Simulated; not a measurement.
# Ni2TiGa, PBE: a self-consistent calculation at fixed positions

Program: an electronic-structure code (development build), plane waves with its own PAW datasets. The cell is a known structure type with other elements put in, then strained and with its atoms displaced. It was generated, and needn't be a real material.

## Input

Lengths are in Å, energies in eV and positions fractional. Keys for the starting density, mixing and convergence are left out.

```yaml
crystal:
  lattice:
    - [0.047694, 2.949803, 2.926954]
    - [2.776356, 0.137908, 2.83674]
    - [2.875027, 2.958259, 0.039238]
  atoms:
    - { symbol: Ni, position: [0.244072, 0.266479, 0.247348] }
    - { symbol: Ni, position: [0.757747, 0.750878, 0.747252] }
    - { symbol: Ti, position: [0.491618, 0.508823, 0.491105] }
    - { symbol: Ga, position: [0.016193, 0.007537, 0.976855] }
kpoints:
  mp_grid: { grid: [6, 6, 5], shift: [0.5, 0.0, 0.0] }
magnetization:
  spin_polarized: false
scf:
  occupations: { method: fermi_dirac }
  lower_state_search: "off"
hamiltonian:
  pseudopotentials: { kind: paw }
  xc: pbe
basis:
  ecutwfc: 420
```

## Result

- Free energy: -17963.8868 eV per cell, -4490.9717 eV per atom (its zero depends on the PAW datasets)
- Energy extrapolated to zero smearing: -17963.8374 eV per cell
- Valence electrons: 61
- k-points at the start of the run: 90
- Spin: not polarised

Electrons near each atom are the smooth valence density's integral over a sphere (radii in Å: Ni 1.38, Ti 1.40, Ga 1.40). The spheres may overlap, only waves up to 11 Å⁻¹ are summed, and the values aren't ionic charges.

| Atom | Electrons |
|---|---|
| Ni 1 | 18.12 |
| Ni 2 | 18.12 |
| Ti 3 | 11.36 |
| Ga 4 | 12.69 |

Long-wave Fourier components of the smooth valence density, as the integral over the cell of the density times exp(-iG·r), in electrons:

| h k l | d, Å | Re | Im |
|---|---|---|---|
| 1 1 1 | 3.374 | 1.89 | -0.47 |
| 0 0 1 | 3.316 | 1.61 | 0.95 |
| 1 0 0 | 3.300 | 2.91 | -1.40 |
| 0 1 0 | 3.164 | 0.37 | 0.05 |
| 1 0 1 | 2.880 | -10.8 | 0.87 |
| 1 1 0 | 2.860 | -10.8 | 0.27 |
| 0 1 1 | 2.799 | -10.7 | 1.86 |
| 2 1 1 | 2.077 | 33.6 | -1.28 |
| 1 1 2 | 2.061 | 33.4 | 0.97 |
| 1 0 -1 | 2.020 | 32.6 | -2.20 |
| 0 1 -1 | 1.984 | 32.1 | -3.32 |
| 1 2 1 | 1.981 | 32.1 | -2.38 |
| 1 -1 0 | 1.957 | 31.8 | 1.13 |
| 2 1 2 | 1.776 | 2.94 | -0.42 |

This state isn't known to be the ground state. Spin polarisation was switched off, and a magnetic state may lie much lower.
